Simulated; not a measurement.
# LuTl, a composed functional: a self-consistent calculation at fixed positions

Program: an electronic-structure code (development build), plane waves with its own PAW datasets. The cell is a known structure type with other elements put in, at an estimated volume. It was generated, and needn't be a real material.

## Input

Lengths are in Å, energies in eV and positions fractional. Keys for the starting density, mixing and convergence are left out.

```yaml
crystal:
  lattice:
    - [3.881827, 0.0, 0.0]
    - [0.0, 3.881827, 0.0]
    - [0.0, 0.0, 3.881827]
  atoms:
    - { symbol: Lu, position: [0.0, 0.0, 0.0] }
    - { symbol: Tl, position: [0.5, 0.5, 0.5] }
kpoints:
  mp_grid: { grid: [5, 5, 5], shift: [0.0, 0.0, 0.0] }
magnetization:
  spin_polarized: false
scf:
  occupations: { method: tetrahedron }
  lower_state_search: "off"
hamiltonian:
  pseudopotentials: { kind: paw }
  xc: { exchange: pbe, correlation: lda }
basis:
  ecutwfc: 420
```

## Result

- Free energy: -26355.5501 eV per cell, -13177.7751 eV per atom (its zero depends on the PAW datasets)
- Valence electrons: 38
- k-points at the start of the run: 10
- Spin: not polarised

Electrons near each atom are the smooth valence density's integral over a sphere (radii in Å: Lu 1.40, Tl 1.40). The spheres may overlap, only waves up to 11 Å⁻¹ are summed, and the values aren't ionic charges.

| Atom | Electrons |
|---|---|
| Lu 1 | 22.75 |
| Tl 2 | 11.39 |

Long-wave Fourier components of the smooth valence density, as its integral over the cell times exp(-iG·r), in electrons:

| h k l | d, Å | Re | Im |
|---|---|---|---|
| 0 0 1 | 3.882 | 10.6 | 0.00 |
| 0 1 0 | 3.882 | 10.6 | 0.00 |
| 1 0 0 | 3.882 | 10.6 | 0.00 |
| 0 1 1 | 2.745 | 22.4 | 0.00 |
| 0 1 -1 | 2.745 | 22.4 | 0.00 |
| 1 0 1 | 2.745 | 22.4 | 0.00 |
| 1 0 -1 | 2.745 | 22.4 | 0.00 |
| 1 1 0 | 2.745 | 22.4 | 0.00 |
| 1 -1 0 | 2.745 | 22.4 | 0.00 |
| 1 1 1 | 2.241 | 9.45 | 0.00 |
| 1 1 -1 | 2.241 | 9.45 | 0.00 |
| 1 -1 1 | 2.241 | 9.45 | 0.00 |
| 1 -1 -1 | 2.241 | 9.45 | 0.00 |
| 0 0 2 | 1.941 | 15.7 | 0.00 |

This state isn't known to be the ground state.
